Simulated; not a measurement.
# Pr2Co2SiC, PBE +U: a self-consistent calculation at fixed positions

Program: an electronic-structure code (development build), plane waves with its own PAW datasets. The cell is strained, with displaced atoms. It was generated, and needn't be a real material.

## Input

Lengths are in Å, energies in eV and positions fractional. Keys for the starting density, mixing and convergence are left out.

```yaml
crystal:
  lattice:
    - [-1.975334, 2.960033, 4.380143]
    - [3.930823, -0.007808, -0.003533]
    - [1.963422, 2.985574, -4.402797]
  atoms:
    - { symbol: Pr, position: [0.314437, 0.807065, 0.685903], spin: 2.0 }
    - { symbol: Pr, position: [0.681264, 0.161639, 0.298968], spin: -2.0 }
    - { symbol: Co, position: [0.788766, 0.491727, 0.809982], spin: 3.0 }
    - { symbol: Co, position: [0.20258, 0.493114, 0.209011], spin: -3.0 }
    - { symbol: Si, position: [0.003269, 0.987528, 0.991525] }
    - { symbol: C, position: [0.499033, 0.502744, 0.501259] }
kpoints:
  mp_grid: { grid: [4, 5, 4], shift: [0.0, 0.0, 0.0] }
magnetization:
  spin_polarized: true
scf:
  occupations: { method: fermi_dirac }
hamiltonian:
  pseudopotentials: { kind: paw }
  xc: pbe
  hubbard:
    projectors: all-electron-ortho-atomic
    sites:
      - { species: Co, l: d, u_eff: 6.44 }
      - { species: Pr, l: f, u_eff: 3.19 }
basis:
  ecutwfc: 420
```

## Result

- Free energy: -25001.2358 eV per cell, -4166.8726 eV per atom (its zero depends on the PAW datasets)
- Energy extrapolated to zero smearing: -25001.1861 eV per cell
- Valence electrons: 68
- k-points at the start of the run: 42
- Spin: collinear
- Total spin moment of the cell: about -0.1 μB

Electrons near each atom are the smooth valence density's integral over a sphere (radii in Å: Pr 1.40, Co 1.39, Si 1.40, C 1.06). The spheres may overlap, only waves up to 11 Å⁻¹ are summed, and the values aren't ionic charges. The spin moments are the program's own, from other spheres that don't overlap.

| Atom | Electrons | Spin moment, μB |
|---|---|---|
| Pr 1 | 10.52 | 1.92 |
| Pr 2 | 10.51 | -1.94 |
| Co 3 | 17.34 | 1.52 |
| Co 4 | 17.37 | -1.50 |
| Si 5 | 3.70 | 0.00 |
| C 6 | 4.14 | 0.00 |

Long-wave Fourier components of the smooth valence density, as its integral over the cell times exp(-iG·r), in electrons:

| h k l | d, Å | Re | Im |
|---|---|---|---|
| 0 0 1 | 4.940 | 2.20 | -0.70 |
| 1 0 0 | 4.905 | -0.22 | 0.03 |
| 1 0 -1 | 4.390 | 22.6 | 2.85 |
| 1 -1 -1 | 3.590 | -24.1 | -2.07 |
| 0 1 0 | 3.585 | -22.3 | -0.51 |
| 1 -1 0 | 3.285 | -15.6 | 1.17 |
| 0 1 1 | 3.273 | -16.4 | -1.62 |
| 1 0 1 | 2.973 | -6.28 | 1.39 |
| 1 0 -2 | 2.634 | 15.1 | 0.44 |
| 0 1 -1 | 2.634 | 1.63 | -0.51 |
| 1 -1 -2 | 2.631 | 1.53 | -2.13 |
| 2 -1 -1 | 2.627 | 4.10 | -1.17 |
| 2 0 -1 | 2.618 | 12.1 | 0.33 |
| 1 1 0 | 2.617 | 2.31 | 0.16 |

A later search on this cell and these settings reached a lower state, so the state above isn't the ground state. An open f shell has many self-consistent states, and a run often ends in a higher one.
